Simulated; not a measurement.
# S8CuOsCr4, PBE: a self-consistent calculation at fixed positions

Program: an electronic-structure code (development build), plane waves with its own PAW datasets. The cell is a known structure type with other elements put in, then strained and with its atoms displaced. It was generated, and needn't be a real material.

## Input

Lengths are in Å, energies in eV and positions fractional. Keys for the starting density, mixing and convergence are left out.

```yaml
crystal:
  lattice:
    - [-0.017697, 4.998109, 5.017536]
    - [4.984055, 0.006718, 4.99312]
    - [4.991149, 4.980787, -0.000376]
  atoms:
    - { symbol: S, position: [0.624652, 0.598346, 0.666195] }
    - { symbol: S, position: [0.125329, 0.653016, 0.622763] }
    - { symbol: S, position: [0.637094, 0.62436, 0.154124] }
    - { symbol: S, position: [0.60387, 0.179781, 0.602964] }
    - { symbol: S, position: [0.123863, 0.116314, 0.13849] }
    - { symbol: S, position: [0.640136, 0.125318, 0.074956] }
    - { symbol: S, position: [0.159937, 0.136233, 0.616689] }
    - { symbol: S, position: [0.102119, 0.637156, 0.130564] }
    - { symbol: Cu, position: [0.733016, 0.774091, 0.755737] }
    - { symbol: Os, position: [0.992085, 0.997435, 0.007256] }
    - { symbol: Cr, position: [0.346588, 0.373607, 0.39178] }
    - { symbol: Cr, position: [0.884942, 0.347592, 0.374393] }
    - { symbol: Cr, position: [0.353778, 0.379973, 0.863376] }
    - { symbol: Cr, position: [0.375621, 0.876466, 0.363421] }
kpoints:
  mp_grid: { grid: [3, 3, 3], shift: [0.0, 0.0, 0.5] }
magnetization:
  spin_polarized: false
scf:
  occupations: { method: fermi_dirac, width: 0.0148 }
  lower_state_search: "off"
hamiltonian:
  pseudopotentials: { kind: paw }
  xc: pbe
basis:
  ecutwfc: 420
```

## Result

- Free energy: -38738.3440 eV per cell, -2767.0246 eV per atom (its zero depends on the PAW datasets)
- Energy extrapolated to zero smearing: -38738.3370 eV per cell
- Valence electrons: 139
- k-points at the start of the run: 14
- Spin: not polarised

Electrons near each atom are the smooth valence density's integral over a sphere (radii in Å: S 1.32, Cu 1.40, Os 1.40, Cr 1.40). The spheres may overlap, only waves up to 11 Å⁻¹ are summed, and the values aren't ionic charges.

| Atom | Electrons |
|---|---|
| S 1 | 5.29 |
| S 2 | 5.39 |
| S 3 | 5.39 |
| S 4 | 5.50 |
| S 5 | 5.64 |
| S 6 | 5.67 |
| S 7 | 5.59 |
| S 8 | 5.67 |
| Cu 9 | 18.80 |
| Os 10 | 15.57 |
| Cr 11 | 13.38 |
| Cr 12 | 13.37 |
| Cr 13 | 13.35 |
| Cr 14 | 13.28 |

Long-wave Fourier components of the smooth valence density, as its integral over the cell times exp(-iG·r), in electrons:

| h k l | d, Å | Re | Im |
|---|---|---|---|
| 1 0 0 | 5.792 | -2.58 | -2.34 |
| 0 0 1 | 5.765 | -4.07 | 0.74 |
| 1 1 1 | 5.764 | -8.94 | -0.84 |
| 0 1 0 | 5.754 | -0.86 | -1.86 |
| 1 1 0 | 5.005 | -5.20 | 1.43 |
| 0 1 1 | 4.996 | -1.23 | 2.67 |
| 1 0 1 | 4.986 | -3.05 | -0.93 |
| 1 0 -1 | 3.545 | 25.5 | 9.06 |
| 2 1 1 | 3.541 | 25.3 | 0.40 |
| 1 -1 0 | 3.533 | 25.8 | 6.12 |
| 1 2 1 | 3.527 | 24.7 | -1.32 |
| 1 1 2 | 3.526 | 25.9 | 3.11 |
| 0 1 -1 | 3.524 | 25.5 | 5.41 |
| 2 1 0 | 3.026 | 25.8 | -20.2 |

This state isn't known to be the ground state.
